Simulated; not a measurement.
# Cs2Gd2Zn2Se6, r2SCAN: a self-consistent calculation at fixed positions

Program: an electronic-structure code (development build), plane waves with its own PAW datasets. The cell is disordered. It was generated, and needn't be a real material.

## Input

Lengths are in Å, energies in eV and positions fractional. Keys for the starting density, mixing and convergence are left out.

```yaml
crystal:
  lattice:
    - [8.298361, 0.390542, -0.973599]
    - [-0.793865, 6.19622, 0.555758]
    - [-0.47692, -0.034478, 7.204921]
  atoms:
    - { symbol: Cs, position: [0.482692, 0.291744, 0.498763] }
    - { symbol: Cs, position: [0.267094, 0.431311, 0.9422] }
    - { symbol: Gd, position: [0.091381, 0.933665, 0.21459] }
    - { symbol: Gd, position: [0.052121, 0.929248, 0.701632] }
    - { symbol: Zn, position: [0.890704, 0.368722, 0.665486] }
    - { symbol: Zn, position: [0.744209, 0.055924, 0.000733] }
    - { symbol: Se, position: [0.814788, 0.126616, 0.363981] }
    - { symbol: Se, position: [0.354946, 0.77001, 0.575509] }
    - { symbol: Se, position: [0.585509, 0.813254, 0.366604] }
    - { symbol: Se, position: [0.656562, 0.643168, 0.072664] }
    - { symbol: Se, position: [0.992716, 0.447197, 0.232443] }
    - { symbol: Se, position: [0.426128, 0.958025, 0.900773] }
kpoints:
  mp_grid: { grid: [3, 3, 3], shift: [0.5, 0.0, 0.0] }
magnetization:
  spin_polarized: false
scf:
  occupations: { method: fermi_dirac }
  lower_state_search: standard
hamiltonian:
  pseudopotentials: { kind: paw }
  xc: r2scan
basis:
  ecutwfc: 500
```

## Result

- Free energy: -69572.9214 eV per cell, -5797.7434 eV per atom (its zero depends on the PAW datasets)
- Energy extrapolated to zero smearing: -69572.7588 eV per cell
- Valence electrons: 174
- k-points at the start of the run: 14
- Spin: not polarised

Electrons near each atom are the smooth valence density's integral over a sphere (radii in Å: Cs 1.40, Gd 1.40, Zn 1.40, Se 1.40). The spheres may overlap, only waves up to 11 Å⁻¹ are summed, and the values aren't ionic charges.

| Atom | Electrons |
|---|---|
| Cs 1 | 6.70 |
| Cs 2 | 6.72 |
| Gd 3 | 15.79 |
| Gd 4 | 15.80 |
| Zn 5 | 10.96 |
| Zn 6 | 11.03 |
| Se 7 | 15.07 |
| Se 8 | 15.00 |
| Se 9 | 14.89 |
| Se 10 | 14.87 |
| Se 11 | 14.93 |
| Se 12 | 14.97 |

Long-wave Fourier components of the smooth valence density, as its integral over the cell times exp(-iG·r), in electrons:

| h k l | d, Å | Re | Im |
|---|---|---|---|
| 1 0 0 | 8.202 | 6.25 | 12.2 |
| 0 0 1 | 7.079 | -2.01 | -16.3 |
| 0 1 0 | 6.228 | 31.6 | 19.6 |
| 1 0 -1 | 5.894 | -27.2 | 13.0 |
| 1 -1 0 | 5.148 | -19.3 | 22.1 |
| 1 0 1 | 4.948 | 18.0 | -4.68 |
| 0 1 1 | 4.866 | 0.41 | 6.58 |
| 1 1 0 | 4.791 | 13.8 | -30.0 |
| 1 -1 -1 | 4.557 | -3.06 | 1.68 |
| 0 1 -1 | 4.506 | -1.59 | -5.09 |
| 2 0 0 | 4.101 | 17.7 | 1.46 |
| 1 1 -1 | 4.049 | -21.8 | -5.14 |
| 1 1 1 | 3.891 | -20.5 | 13.6 |
| 1 -1 1 | 3.857 | 27.1 | -16.6 |

This state isn't known to be the ground state.
